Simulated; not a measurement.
# Pd4B2, PBE: a self-consistent calculation at fixed positions

Program: an electronic-structure code (development build), plane waves with its own PAW datasets. The cell is strained, with displaced atoms. It was generated, and needn't be a real material.

## Input

Lengths are in Å, energies in eV and positions fractional. Keys for the starting density, mixing and convergence are left out.

```yaml
crystal:
  lattice:
    - [4.630562, -0.03364, 0.035689]
    - [-0.036762, 5.130271, 0.048458]
    - [0.023654, 0.02939, 3.131107]
  atoms:
    - { symbol: Pd, position: [0.283001, 0.391444, 0.055098] }
    - { symbol: Pd, position: [0.714352, 0.621192, 0.023844] }
    - { symbol: Pd, position: [0.742425, 0.136508, 0.459044] }
    - { symbol: Pd, position: [0.241363, 0.842697, 0.582858] }
    - { symbol: B, position: [0.973961, 0.970869, 0.924377] }
    - { symbol: B, position: [0.50562, 0.498035, 0.506221] }
kpoints:
  mp_grid: { grid: [4, 4, 6], shift: [0.0, 0.5, 0.5] }
magnetization:
  spin_polarized: false
scf:
  occupations: { method: fermi_dirac }
  lower_state_search: "off"
hamiltonian:
  pseudopotentials: { kind: paw }
  xc: pbe
basis:
  ecutwfc: 420
```

## Result

- Free energy: -28201.9103 eV per cell, -4700.3184 eV per atom (its zero depends on the PAW datasets)
- Energy extrapolated to zero smearing: -28201.8816 eV per cell
- Valence electrons: 78
- k-points at the start of the run: 48
- Spin: not polarised

Electrons near each atom are the smooth valence density's integral over a sphere (radii in Å: Pd 1.40, B 1.15). The spheres may overlap, only waves up to 11 Å⁻¹ are summed, and the values aren't ionic charges.

| Atom | Electrons |
|---|---|
| Pd 1 | 17.88 |
| Pd 2 | 18.00 |
| Pd 3 | 17.59 |
| Pd 4 | 17.73 |
| B 5 | 3.51 |
| B 6 | 3.95 |

Long-wave Fourier components of the smooth valence density, as its integral over the cell times exp(-iG·r), in electrons:

| h k l | d, Å | Re | Im |
|---|---|---|---|
| 0 1 0 | 5.129 | -4.58 | 2.49 |
| 1 0 0 | 4.630 | -6.29 | 0.37 |
| 1 -1 0 | 3.462 | 3.55 | 1.17 |
| 1 1 0 | 3.412 | 11.1 | 3.29 |
| 0 0 1 | 3.130 | 0.96 | -2.21 |
| 0 1 1 | 2.695 | -32.7 | 6.86 |
| 0 1 -1 | 2.650 | -17.0 | -4.28 |
| 1 0 1 | 2.612 | 3.33 | 1.46 |
| 1 0 -1 | 2.575 | -8.05 | -2.40 |
| 0 2 0 | 2.565 | -0.78 | -0.52 |
| 1 1 1 | 2.335 | -16.5 | 2.82 |
| 1 -1 -1 | 2.323 | 21.7 | 4.67 |
| 1 -1 1 | 2.321 | 32.4 | -5.25 |
| 2 0 0 | 2.315 | -32.6 | -1.89 |

This state isn't known to be the ground state.
